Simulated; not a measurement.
# VF6Cs2Tl, a composed functional: a self-consistent calculation at fixed positions

Program: an electronic-structure code (development build), plane waves with its own PAW datasets. The cell is disordered. It was generated, and needn't be a real material.

## Input

Lengths are in Å, energies in eV and positions fractional. Keys for the starting density, mixing and convergence are left out.

```yaml
crystal:
  lattice:
    - [5.830835, -0.814321, -0.848476]
    - [0.784014, 5.75028, -0.624872]
    - [0.272625, -0.17964, 5.868717]
  atoms:
    - { symbol: V, position: [0.663831, 0.928257, 0.853957] }
    - { symbol: F, position: [0.025728, 0.07581, 0.940072] }
    - { symbol: F, position: [0.031426, 0.593115, 0.69028] }
    - { symbol: F, position: [0.036621, 0.348699, 0.092485] }
    - { symbol: F, position: [0.265893, 0.025682, 0.799222] }
    - { symbol: F, position: [0.317114, 0.345186, 0.043524] }
    - { symbol: F, position: [0.448112, 0.108542, 0.141969] }
    - { symbol: Cs, position: [0.465127, 0.393753, 0.598782] }
    - { symbol: Cs, position: [0.959537, 0.942214, 0.385237] }
    - { symbol: Tl, position: [0.429386, 0.713927, 0.15786] }
kpoints:
  mp_grid: { grid: [3, 3, 3], shift: [0.5, 0.5, 0.0] }
magnetization:
  spin_polarized: false
scf:
  occupations: { method: fermi_dirac }
  lower_state_search: "off"
hamiltonian:
  pseudopotentials: { kind: paw }
  xc:
    exchange: { pbe: { weight: 1.0, kappa: 1.164, mu: 0.2101 } }
    correlation: pbe
basis:
  ecutwfc: 420
```

## Result

- Free energy: -30523.3348 eV per cell, -3052.3335 eV per atom (its zero depends on the PAW datasets)
- Energy extrapolated to zero smearing: -30523.1131 eV per cell
- Valence electrons: 86
- k-points at the start of the run: 14
- Spin: not polarised

Electrons near each atom are the smooth valence density's integral over a sphere (radii in Å: V 1.40, F 0.96, Cs 1.40, Tl 1.40). The spheres may overlap, only waves up to 11 Å⁻¹ are summed, and the values aren't ionic charges.

| Atom | Electrons |
|---|---|
| V 1 | 11.56 |
| F 2 | 6.62 |
| F 3 | 6.62 |
| F 4 | 6.60 |
| F 5 | 6.64 |
| F 6 | 6.66 |
| F 7 | 6.67 |
| Cs 8 | 6.72 |
| Cs 9 | 6.72 |
| Tl 10 | 11.30 |

Long-wave Fourier components of the smooth valence density, as its integral over the cell times exp(-iG·r), in electrons:

| h k l | d, Å | Re | Im |
|---|---|---|---|
| 1 0 0 | 5.923 | -5.51 | -13.5 |
| 0 0 1 | 5.803 | 24.2 | 3.88 |
| 0 1 0 | 5.787 | 12.9 | -1.80 |
| 0 1 -1 | 4.394 | 11.0 | -12.6 |
| 1 0 -1 | 4.350 | -0.31 | -13.4 |
| 1 -1 0 | 4.139 | 6.94 | 11.0 |
| 1 1 0 | 4.139 | -10.6 | 2.97 |
| 1 0 1 | 3.966 | -9.70 | -0.57 |
| 0 1 1 | 3.854 | 7.38 | -1.52 |
| 1 1 -1 | 3.652 | -5.21 | -1.35 |
| 1 -1 1 | 3.417 | 8.41 | 14.0 |
| 1 -1 -1 | 3.325 | -4.18 | 14.6 |
| 1 1 1 | 3.144 | -15.3 | -13.5 |
| 2 0 0 | 2.961 | 16.4 | 2.88 |

This state isn't known to be the ground state.
